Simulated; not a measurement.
# Re3Sb2, r2SCAN: a self-consistent calculation at fixed positions

Program: an electronic-structure code (development build), plane waves with its own PAW datasets. The cell is a known structure type with other elements put in, at an estimated volume. It was generated, and needn't be a real material.

## Input

Lengths are in Å, energies in eV and positions fractional. Keys for the starting density, mixing and convergence are left out.

```yaml
crystal:
  lattice:
    - [2.26729364, 3.92706319, 0.0]
    - [-2.26729364, 3.92706319, 0.0]
    - [0.0, 0.0, 7.16827697]
  atoms:
    - { symbol: Re, position: [0.0, 0.0, 0.0] }
    - { symbol: Sb, position: [0.3333, 0.3334, 0.235] }
    - { symbol: Sb, position: [0.6667, 0.6666, 0.765] }
    - { symbol: Re, position: [0.3333, 0.3334, 0.63] }
    - { symbol: Re, position: [0.6667, 0.6666, 0.37] }
kpoints:
  mp_grid: { grid: [5, 5, 3], shift: [0.0, 0.0, 0.0] }
magnetization:
  spin_polarized: false
scf:
  occupations: { method: gaussian, width: 0.1348 }
  lower_state_search: "off"
hamiltonian:
  pseudopotentials: { kind: paw }
  xc: r2scan
basis:
  ecutwfc: 500
```

## Result

- Free energy: -45631.1411 eV per cell, -9126.2282 eV per atom (its zero depends on the PAW datasets)
- Energy extrapolated to zero smearing: -45631.0948 eV per cell
- Valence electrons: 75
- k-points at the start of the run: 24
- Spin: not polarised

Electrons near each atom are the smooth valence density's integral over a sphere (radii in Å: Re 1.40, Sb 1.40). The spheres may overlap, only waves up to 11 Å⁻¹ are summed, and the values aren't ionic charges.

| Atom | Electrons |
|---|---|
| Re 1 | 13.10 |
| Sb 2 | 13.13 |
| Sb 3 | 13.13 |
| Re 4 | 13.28 |
| Re 5 | 13.28 |

Long-wave Fourier components of the smooth valence density, as its integral over the cell times exp(-iG·r), in electrons:

| h k l | d, Å | Re | Im |
|---|---|---|---|
| 0 0 1 | 7.168 | -2.43 | 0.00 |
| 0 1 0 | 3.927 | -10.7 | 0.00 |
| 1 0 0 | 3.927 | -10.7 | 0.00 |
| 1 1 0 | 3.927 | -10.7 | 0.00 |
| 0 0 2 | 3.584 | -11.2 | 0.00 |
| 0 1 1 | 3.444 | 9.65 | 0.00 |
| 0 1 -1 | 3.444 | 19.9 | 0.00 |
| 1 0 1 | 3.444 | 9.64 | 0.00 |
| 1 0 -1 | 3.444 | 19.9 | 0.00 |
| 1 1 1 | 3.444 | 19.9 | 0.00 |
| 1 1 -1 | 3.444 | 9.64 | 0.00 |
| 0 1 2 | 2.647 | 0.54 | 0.00 |
| 0 1 -2 | 2.647 | 29.9 | 0.00 |
| 1 0 2 | 2.647 | 0.53 | 0.00 |

This state isn't known to be the ground state.
